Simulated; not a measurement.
# Pr3Ca3Pb3, PBEsol: a self-consistent calculation at fixed positions

Program: an electronic-structure code (development build), plane waves with its own PAW datasets. The cell is a known structure type with other elements put in, then strained and with its atoms displaced. It was generated, and needn't be a real material.

## Input

Lengths are in Å, energies in eV and positions fractional. Keys for the starting density, mixing and convergence are left out.

```yaml
crystal:
  lattice:
    - [2.702267, 4.679226, 0.000503]
    - [-2.694124, 4.674525, 0.005161]
    - [-0.010343, 0.007263, 11.946872]
  atoms:
    - { symbol: Pr, position: [0.979968, 0.981217, 0.329323] }
    - { symbol: Pr, position: [0.013694, 0.989478, 0.64612] }
    - { symbol: Pr, position: [0.994732, 0.011545, 0.999683] }
    - { symbol: Ca, position: [0.351828, 0.312375, 0.203935] }
    - { symbol: Ca, position: [0.361452, 0.32256, 0.802114] }
    - { symbol: Ca, position: [0.651276, 0.679727, 0.500767] }
    - { symbol: Pb, position: [0.675065, 0.664111, 0.154902] }
    - { symbol: Pb, position: [0.623059, 0.696784, 0.846827] }
    - { symbol: Pb, position: [0.344481, 0.342583, 0.50222] }
kpoints:
  mp_grid: { grid: [4, 4, 2], shift: [0.0, 0.5, 0.0] }
magnetization:
  spin_polarized: false
scf:
  occupations: { method: gaussian, width: 0.011 }
  lower_state_search: "off"
hamiltonian:
  pseudopotentials: { kind: paw }
  xc: pbesol
basis:
  ecutwfc: 420
```

## Result

- Free energy: -61169.9849 eV per cell, -6796.6650 eV per atom (its zero depends on the PAW datasets)
- Energy extrapolated to zero smearing: -61169.9810 eV per cell
- Valence electrons: 111
- k-points at the start of the run: 16
- Spin: not polarised

Electrons near each atom are the smooth valence density's integral over a sphere (radii in Å: Pr 1.40, Ca 1.40, Pb 1.40). The spheres may overlap, only waves up to 11 Å⁻¹ are summed, and the values aren't ionic charges.

| Atom | Electrons |
|---|---|
| Pr 1 | 10.39 |
| Pr 2 | 10.38 |
| Pr 3 | 10.32 |
| Ca 4 | 8.49 |
| Ca 5 | 8.47 |
| Ca 6 | 8.49 |
| Pb 7 | 12.11 |
| Pb 8 | 12.11 |
| Pb 9 | 12.16 |

Long-wave Fourier components of the smooth valence density, as its integral over the cell times exp(-iG·r), in electrons:

| h k l | d, Å | Re | Im |
|---|---|---|---|
| 0 0 1 | 11.947 | -2.99 | -0.97 |
| 0 0 2 | 5.973 | 0.16 | -1.04 |
| 1 0 0 | 4.678 | -5.72 | 3.16 |
| 1 1 0 | 4.677 | 1.43 | -0.50 |
| 0 1 0 | 4.671 | 2.21 | 4.43 |
| 1 0 -1 | 4.357 | -3.21 | 11.8 |
| 1 1 1 | 4.357 | 1.24 | -9.42 |
| 1 0 1 | 4.354 | 2.64 | 5.38 |
| 1 1 -1 | 4.353 | -2.63 | -11.8 |
| 0 1 1 | 4.353 | 0.87 | 7.52 |
| 0 1 -1 | 4.347 | 1.73 | 6.57 |
| 0 0 3 | 3.982 | -23.8 | 4.96 |
| 1 1 2 | 3.685 | 1.43 | -1.95 |
| 1 0 -2 | 3.684 | 2.73 | 4.12 |

This state isn't known to be the ground state.
